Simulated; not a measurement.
# Tl2Pd8K2, r2SCAN: a self-consistent calculation at fixed positions

Program: an electronic-structure code (development build), plane waves with its own PAW datasets. The cell is a known structure type with other elements put in, at an estimated volume. It was generated, and needn't be a real material.

## Input

Lengths are in Å, energies in eV and positions fractional. Keys for the starting density, mixing and convergence are left out.

```yaml
crystal:
  lattice:
    - [0.0, 6.24169913, 0.0]
    - [6.24169913, 0.0, 0.0]
    - [3.12084956, 3.12084956, -6.94040385]
  atoms:
    - { symbol: Tl, position: [0.375, 0.125, 0.75] }
    - { symbol: Tl, position: [0.625, 0.875, 0.25] }
    - { symbol: Pd, position: [0.7084, 0.3717, 0.5796] }
    - { symbol: Pd, position: [0.8717, 0.712, 0.0796] }
    - { symbol: Pd, position: [0.212, 0.0487, 0.5796] }
    - { symbol: Pd, position: [0.5487, 0.2084, 0.0796] }
    - { symbol: Pd, position: [0.2916, 0.6283, 0.4204] }
    - { symbol: Pd, position: [0.1283, 0.288, 0.9204] }
    - { symbol: Pd, position: [0.788, 0.9513, 0.4204] }
    - { symbol: Pd, position: [0.4513, 0.7916, 0.9204] }
    - { symbol: K, position: [0.875, 0.625, 0.75] }
    - { symbol: K, position: [0.125, 0.375, 0.25] }
kpoints:
  mp_grid: { grid: [3, 3, 3], shift: [0.0, 0.0, 0.5] }
magnetization:
  spin_polarized: false
scf:
  occupations: { method: fermi_dirac }
  lower_state_search: "off"
hamiltonian:
  pseudopotentials: { kind: paw }
  xc: r2scan
basis:
  ecutwfc: 500
```

## Result

- Free energy: -81870.0488 eV per cell, -6822.5041 eV per atom (its zero depends on the PAW datasets)
- Energy extrapolated to zero smearing: -81869.9683 eV per cell
- Valence electrons: 188
- k-points at the start of the run: 6
- Spin: not polarised

Electrons near each atom are the smooth valence density's integral over a sphere (radii in Å: Tl 1.40, Pd 1.40, K 1.40). The spheres may overlap, only waves up to 11 Å⁻¹ are summed, and the values aren't ionic charges.

| Atom | Electrons |
|---|---|
| Tl 1 | 12.57 |
| Tl 2 | 12.57 |
| Pd 3 | 17.43 |
| Pd 4 | 17.43 |
| Pd 5 | 17.43 |
| Pd 6 | 17.43 |
| Pd 7 | 17.43 |
| Pd 8 | 17.43 |
| Pd 9 | 17.43 |
| Pd 10 | 17.43 |
| K 11 | 8.03 |
| K 12 | 8.03 |

Long-wave Fourier components of the smooth valence density, as its integral over the cell times exp(-iG·r), in electrons:

| h k l | d, Å | Re | Im |
|---|---|---|---|
| 0 1 1 | 5.693 | 13.7 | 0.00 |
| 1 0 1 | 5.693 | 13.7 | 0.00 |
| 0 1 0 | 5.693 | 13.7 | 0.00 |
| 1 0 0 | 5.693 | -13.7 | 0.00 |
| 1 1 0 | 3.724 | -28.9 | 0.00 |
| 1 1 2 | 3.724 | 28.9 | 0.00 |
| 1 -1 1 | 3.724 | 28.9 | 0.00 |
| 1 -1 -1 | 3.724 | -28.9 | 0.00 |
| 0 1 2 | 3.717 | -22.4 | 0.00 |
| 1 0 2 | 3.717 | 22.4 | 0.00 |
| 0 1 -1 | 3.717 | -22.4 | 0.00 |
| 1 0 -1 | 3.717 | -22.4 | 0.00 |
| 0 0 2 | 3.470 | 28.5 | 0.00 |
| 0 2 1 | 3.121 | -44.7 | 0.00 |

This state isn't known to be the ground state.
